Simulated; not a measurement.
# SrSn2Ag2, a composed functional: a self-consistent calculation at fixed positions

Program: an electronic-structure code (development build), plane waves with its own PAW datasets. The cell is strained, with displaced atoms. It was generated, and needn't be a real material.

## Input

Lengths are in Å, energies in eV and positions fractional. Keys for the starting density, mixing and convergence are left out.

```yaml
crystal:
  lattice:
    - [-0.000967, 4.739135, -0.0012]
    - [4.767554, -0.000967, 0.012964]
    - [2.367012, 2.370591, -5.969087]
  atoms:
    - { symbol: Sr, position: [0.046115, 0.985046, 0.010653] }
    - { symbol: Sn, position: [0.401908, 0.361981, 0.212784] }
    - { symbol: Sn, position: [0.61056, 0.628799, 0.771545] }
    - { symbol: Ag, position: [0.747438, 0.244587, 0.508318] }
    - { symbol: Ag, position: [0.209231, 0.679611, 0.503809] }
kpoints:
  mp_grid: { grid: [4, 4, 3], shift: [0.0, 0.5, 0.5] }
magnetization:
  spin_polarized: false
scf:
  occupations: { method: fermi_dirac }
  lower_state_search: "off"
hamiltonian:
  pseudopotentials: { kind: paw }
  xc: { exchange: { pbe: 0.25, slater: 0.75 }, correlation: pbe }
basis:
  ecutwfc: 420
```

## Result

- Free energy: -30087.1851 eV per cell, -6017.4370 eV per atom (its zero depends on the PAW datasets)
- Energy extrapolated to zero smearing: -30087.1548 eV per cell
- Valence electrons: 76
- k-points at the start of the run: 24
- Spin: not polarised

Electrons near each atom are the smooth valence density's integral over a sphere (radii in Å: Sr 1.40, Sn 1.40, Ag 1.40). The spheres may overlap, only waves up to 11 Å⁻¹ are summed, and the values aren't ionic charges.

| Atom | Electrons |
|---|---|
| Sr 1 | 7.98 |
| Sn 2 | 12.30 |
| Sn 3 | 12.32 |
| Ag 4 | 17.98 |
| Ag 5 | 17.99 |

Long-wave Fourier components of the smooth valence density, as its integral over the cell times exp(-iG·r), in electrons:

| h k l | d, Å | Re | Im |
|---|---|---|---|
| 0 0 1 | 5.975 | -21.8 | 0.98 |
| 0 1 0 | 4.436 | -13.8 | -1.29 |
| 0 1 1 | 4.420 | -4.88 | 0.10 |
| 1 0 1 | 4.406 | -13.8 | -2.87 |
| 1 0 0 | 4.405 | -6.80 | -0.73 |
| 1 -1 0 | 3.362 | -4.69 | -0.37 |
| 1 1 1 | 3.360 | -1.54 | -9.12 |
| 0 1 -1 | 3.065 | 19.3 | 1.86 |
| 1 0 2 | 3.050 | 16.5 | -1.20 |
| 0 1 2 | 3.049 | 4.62 | -0.40 |
| 1 0 -1 | 3.049 | 9.29 | -2.17 |
| 0 0 2 | 2.987 | 14.5 | -4.01 |
| 1 -1 1 | 2.935 | 28.5 | -5.39 |
| 1 1 0 | 2.933 | 27.4 | 7.71 |

This state isn't known to be the ground state.
